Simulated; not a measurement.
# Ir6Sn5B, PBE: a self-consistent calculation at fixed positions

Program: an electronic-structure code (development build), plane waves with its own PAW datasets. The cell is a crystal's, with a point defect. It was generated, and needn't be a real material.

## Input

Lengths are in Å, energies in eV and positions fractional. Keys for the starting density, mixing and convergence are left out.

```yaml
crystal:
  lattice:
    - [6.633762, 0.058231, 0.017167]
    - [-3.266451, 5.696139, -0.027281]
    - [0.014567, -0.018321, 5.647632]
  atoms:
    - { symbol: Ir, position: [0.268797, 0.021488, 0.251225] }
    - { symbol: Ir, position: [0.756227, 0.737098, 0.725726] }
    - { symbol: Ir, position: [0.975354, 0.256126, 0.259718] }
    - { symbol: Ir, position: [0.252167, 0.01641, 0.720666] }
    - { symbol: Ir, position: [0.739268, 0.752331, 0.234836] }
    - { symbol: Ir, position: [0.015998, 0.263418, 0.725083] }
    - { symbol: Sn, position: [0.322578, 0.683254, 0.496257] }
    - { symbol: Sn, position: [0.660466, 0.354133, 0.487578] }
    - { symbol: Sn, position: [0.99498, 0.614576, 0.030737] }
    - { symbol: Sn, position: [0.595426, 0.991731, 0.003748] }
    - { symbol: Sn, position: [0.386227, 0.393725, 0.035248] }
    - { symbol: B, position: [0.999958, 0.015945, 0.983063] }
kpoints:
  mp_grid: { grid: [3, 3, 3], shift: [0.0, 0.0, 0.5] }
magnetization:
  spin_polarized: false
scf:
  occupations: { method: fermi_dirac }
  lower_state_search: "off"
hamiltonian:
  pseudopotentials: { kind: paw }
  xc: pbe
basis:
  ecutwfc: 420
```

## Result

- Free energy: -101889.1604 eV per cell, -8490.7634 eV per atom (its zero depends on the PAW datasets)
- Energy extrapolated to zero smearing: -101889.0461 eV per cell
- Valence electrons: 175
- k-points at the start of the run: 14
- Spin: not polarised

Electrons near each atom are the smooth valence density's integral over a sphere (radii in Å: Ir 1.40, Sn 1.40, B 1.15). The spheres may overlap, only waves up to 11 Å⁻¹ are summed, and the values aren't ionic charges.

| Atom | Electrons |
|---|---|
| Ir 1 | 16.20 |
| Ir 2 | 16.01 |
| Ir 3 | 16.12 |
| Ir 4 | 16.06 |
| Ir 5 | 16.21 |
| Ir 6 | 16.02 |
| Sn 7 | 12.25 |
| Sn 8 | 12.35 |
| Sn 9 | 12.49 |
| Sn 10 | 12.44 |
| Sn 11 | 12.52 |
| B 12 | 3.18 |

Long-wave Fourier components of the smooth valence density, as its integral over the cell times exp(-iG·r), in electrons:

| h k l | d, Å | Re | Im |
|---|---|---|---|
| 1 0 0 | 5.784 | 10.7 | -0.44 |
| 0 1 0 | 5.724 | 10.3 | -1.21 |
| 1 -1 0 | 5.696 | 12.6 | -2.88 |
| 0 0 1 | 5.647 | 6.75 | -6.47 |
| 1 0 1 | 4.043 | 5.34 | 5.11 |
| 1 0 -1 | 4.038 | 0.68 | -1.40 |
| 0 1 -1 | 4.034 | 5.89 | 0.00 |
| 1 -1 1 | 4.026 | 6.08 | 5.09 |
| 0 1 1 | 4.007 | 3.98 | 3.55 |
| 1 -1 -1 | 3.995 | 5.04 | -1.68 |
| 1 1 0 | 3.333 | -20.3 | -26.6 |
| 2 -1 0 | 3.317 | -15.3 | 26.4 |
| 1 -2 0 | 3.283 | -13.5 | -21.2 |
| 2 0 0 | 2.892 | -14.6 | 3.07 |

This state isn't known to be the ground state.
